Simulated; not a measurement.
# Ti2H2Cl2, a composed functional: a self-consistent calculation at fixed positions

Program: an electronic-structure code (development build), plane waves with its own PAW datasets. The cell is a known structure type with other elements put in, then strained and with its atoms displaced. It was generated, and needn't be a real material.

## Input

Lengths are in Å, energies in eV and positions fractional. Keys for the starting density, mixing and convergence are left out.

```yaml
crystal:
  lattice:
    - [3.586041, -0.017526, 0.018141]
    - [-0.017526, 3.601597, 0.035469]
    - [0.032319, 0.063191, 6.338973]
  atoms:
    - { symbol: Ti, position: [0.987496, 0.53674, 0.100964] }
    - { symbol: Ti, position: [0.452435, 0.018628, 0.859745] }
    - { symbol: H, position: [0.944766, 0.996564, 0.978843] }
    - { symbol: H, position: [0.476854, 0.521558, 0.020494] }
    - { symbol: Cl, position: [0.035231, 0.410315, 0.701079] }
    - { symbol: Cl, position: [0.493006, 0.004611, 0.275494] }
kpoints:
  mp_grid: { grid: [5, 5, 3], shift: [0.0, 0.0, 0.5] }
magnetization:
  spin_polarized: false
scf:
  occupations: { method: cold, width: 0.0777 }
  lower_state_search: "off"
hamiltonian:
  pseudopotentials: { kind: paw }
  xc: { exchange: { slater: 0.25, b88: 0.75 }, correlation: pbe }
basis:
  ecutwfc: 420
```

## Result

- Free energy: -7143.3631 eV per cell, -1190.5605 eV per atom (its zero depends on the PAW datasets)
- Energy extrapolated to zero smearing: -7143.3629 eV per cell
- Valence electrons: 40
- k-points at the start of the run: 38
- Spin: not polarised

Electrons near each atom are the smooth valence density's integral over a sphere (radii in Å: Ti 1.40, H 0.66, Cl 1.28). The spheres may overlap, only waves up to 11 Å⁻¹ are summed, and the values aren't ionic charges.

| Atom | Electrons |
|---|---|
| Ti 1 | 11.04 |
| Ti 2 | 11.08 |
| H 3 | 0.73 |
| H 4 | 0.73 |
| Cl 5 | 6.32 |
| Cl 6 | 6.25 |

Long-wave Fourier components of the smooth valence density, as its integral over the cell times exp(-iG·r), in electrons:

| h k l | d, Å | Re | Im |
|---|---|---|---|
| 0 0 1 | 6.338 | 14.3 | 1.68 |
| 0 1 0 | 3.601 | 0.87 | -1.37 |
| 1 0 0 | 3.586 | 0.20 | -2.83 |
| 0 0 2 | 3.169 | -3.99 | -0.66 |
| 0 1 1 | 3.158 | 2.76 | 5.23 |
| 1 0 1 | 3.135 | 3.59 | -3.22 |
| 1 0 -1 | 3.107 | -1.68 | 2.08 |
| 0 1 -1 | 3.104 | -4.25 | -2.04 |
| 1 -1 0 | 2.554 | -15.1 | -2.53 |
| 1 1 0 | 2.528 | -16.2 | -0.83 |
| 0 1 2 | 2.403 | -2.23 | 15.5 |
| 1 0 2 | 2.387 | 5.07 | -12.0 |
| 1 -1 -1 | 2.374 | -5.22 | -3.04 |
| 1 1 1 | 2.366 | -4.37 | -0.37 |

This state isn't known to be the ground state.
